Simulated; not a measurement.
# EuKS2, a composed functional: a self-consistent calculation at fixed positions

Program: an electronic-structure code (development build), plane waves with its own PAW datasets. The cell is strained, with displaced atoms. It was generated, and needn't be a real material.

## Input

Lengths are in Å, energies in eV and positions fractional. Keys for the starting density, mixing and convergence are left out.

```yaml
crystal:
  lattice:
    - [4.126966, 0.000292, 0.013691]
    - [-2.06323, 3.563838, -0.007473]
    - [-2.039098, 1.186562, 7.312771]
  atoms:
    - { symbol: Eu, position: [0.478429, 0.475962, 0.494235] }
    - { symbol: K, position: [0.982152, 0.98719, 0.988343] }
    - { symbol: S, position: [0.198162, 0.733241, 0.705293] }
    - { symbol: S, position: [0.746931, 0.227903, 0.275136] }
kpoints:
  mp_grid: { grid: [5, 5, 3], shift: [0.5, 0.0, 0.5] }
magnetization:
  spin_polarized: false
scf:
  occupations: { method: gaussian, width: 0.0259 }
  lower_state_search: standard
hamiltonian:
  pseudopotentials: { kind: paw }
  xc: { exchange: r2scan, correlation: pbesol }
basis:
  ecutwfc: 500
```

## Result

- Free energy: -12155.7949 eV per cell, -3038.9487 eV per atom (its zero depends on the PAW datasets)
- Energy extrapolated to zero smearing: -12155.7949 eV per cell
- Valence electrons: 38
- k-points at the start of the run: 38
- Spin: not polarised

Electrons near each atom are the smooth valence density's integral over a sphere (radii in Å: Eu 1.40, K 1.40, S 1.32). The spheres may overlap, only waves up to 11 Å⁻¹ are summed, and the values aren't ionic charges.

| Atom | Electrons |
|---|---|
| Eu 1 | 14.55 |
| K 2 | 7.86 |
| S 3 | 5.40 |
| S 4 | 5.38 |

Long-wave Fourier components of the smooth valence density, as its integral over the cell times exp(-iG·r), in electrons:

| h k l | d, Å | Re | Im |
|---|---|---|---|
| 0 0 1 | 7.320 | -9.40 | -0.12 |
| 0 0 2 | 3.660 | 10.4 | 0.86 |
| 1 0 0 | 3.529 | -3.91 | -0.63 |
| 1 -1 -1 | 3.522 | -4.67 | 0.32 |
| 0 1 0 | 3.518 | -4.81 | -1.14 |
| 1 -1 0 | 3.402 | 9.67 | -0.32 |
| 1 0 -1 | 3.391 | 9.56 | 0.53 |
| 0 1 1 | 3.389 | 9.56 | 1.65 |
| 1 0 1 | 3.002 | 19.3 | 3.74 |
| 0 1 -1 | 2.990 | 19.7 | 1.44 |
| 1 -1 -2 | 2.986 | 19.6 | -1.78 |
| 1 -1 1 | 2.779 | -2.42 | 0.51 |
| 0 1 2 | 2.767 | -2.20 | -0.45 |
| 1 0 -2 | 2.764 | -2.82 | -0.65 |

This state isn't known to be the ground state.
